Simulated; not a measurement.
# BBe, PBE: a self-consistent calculation at fixed positions

Program: an electronic-structure code (development build), plane waves with its own PAW datasets. The cell is a known structure type with other elements put in, at an estimated volume. It was generated, and needn't be a real material.

## Input

Lengths are in Å, energies in eV and positions fractional. Keys for the starting density, mixing and convergence are left out.

```yaml
crystal:
  lattice:
    - [0.0, 1.955287, 1.955287]
    - [1.955287, 0.0, 1.955287]
    - [1.955287, 1.955287, 0.0]
  atoms:
    - { symbol: B, position: [0.0, 0.0, 0.0] }
    - { symbol: Be, position: [0.25, 0.25, 0.25] }
kpoints:
  mp_grid: { grid: [8, 8, 8], shift: [0.0, 0.0, 0.0] }
magnetization:
  spin_polarized: false
scf:
  occupations: { method: fermi_dirac }
  lower_state_search: "off"
hamiltonian:
  pseudopotentials: { kind: paw }
  xc: pbe
basis:
  ecutwfc: 420
```

## Result

- Free energy: -244.4238 eV per cell, -122.2119 eV per atom (its zero depends on the PAW datasets)
- Energy extrapolated to zero smearing: -244.4051 eV per cell
- Valence electrons: 5
- k-points at the start of the run: 29
- Spin: not polarised

Electrons near each atom are the smooth valence density's integral over a sphere (radii in Å: B 1.15, Be 1.31). The spheres may overlap, only waves up to 11 Å⁻¹ are summed, and the values aren't ionic charges.

| Atom | Electrons |
|---|---|
| B 1 | 3.07 |
| Be 2 | 3.33 |

Long-wave Fourier components of the smooth valence density, as its integral over the cell times exp(-iG·r), in electrons:

| h k l | d, Å | Re | Im |
|---|---|---|---|
| 0 0 1 | 2.258 | 0.75 | -0.23 |
| 0 1 0 | 2.258 | 0.75 | -0.23 |
| 1 0 0 | 2.258 | 0.75 | -0.23 |
| 1 1 1 | 2.258 | 0.75 | 0.23 |
| 0 1 1 | 1.955 | 0.37 | 0.00 |
| 1 0 1 | 1.955 | 0.37 | 0.00 |
| 1 1 0 | 1.955 | 0.37 | 0.00 |
| 0 1 -1 | 1.383 | -0.06 | 0.00 |
| 1 0 -1 | 1.383 | -0.06 | 0.00 |
| 1 1 2 | 1.383 | -0.06 | 0.00 |
| 1 2 1 | 1.383 | -0.06 | 0.00 |
| 1 -1 0 | 1.383 | -0.06 | 0.00 |
| 2 1 1 | 1.383 | -0.06 | 0.00 |
| 0 1 2 | 1.179 | -0.06 | -0.07 |

This state isn't known to be the ground state.
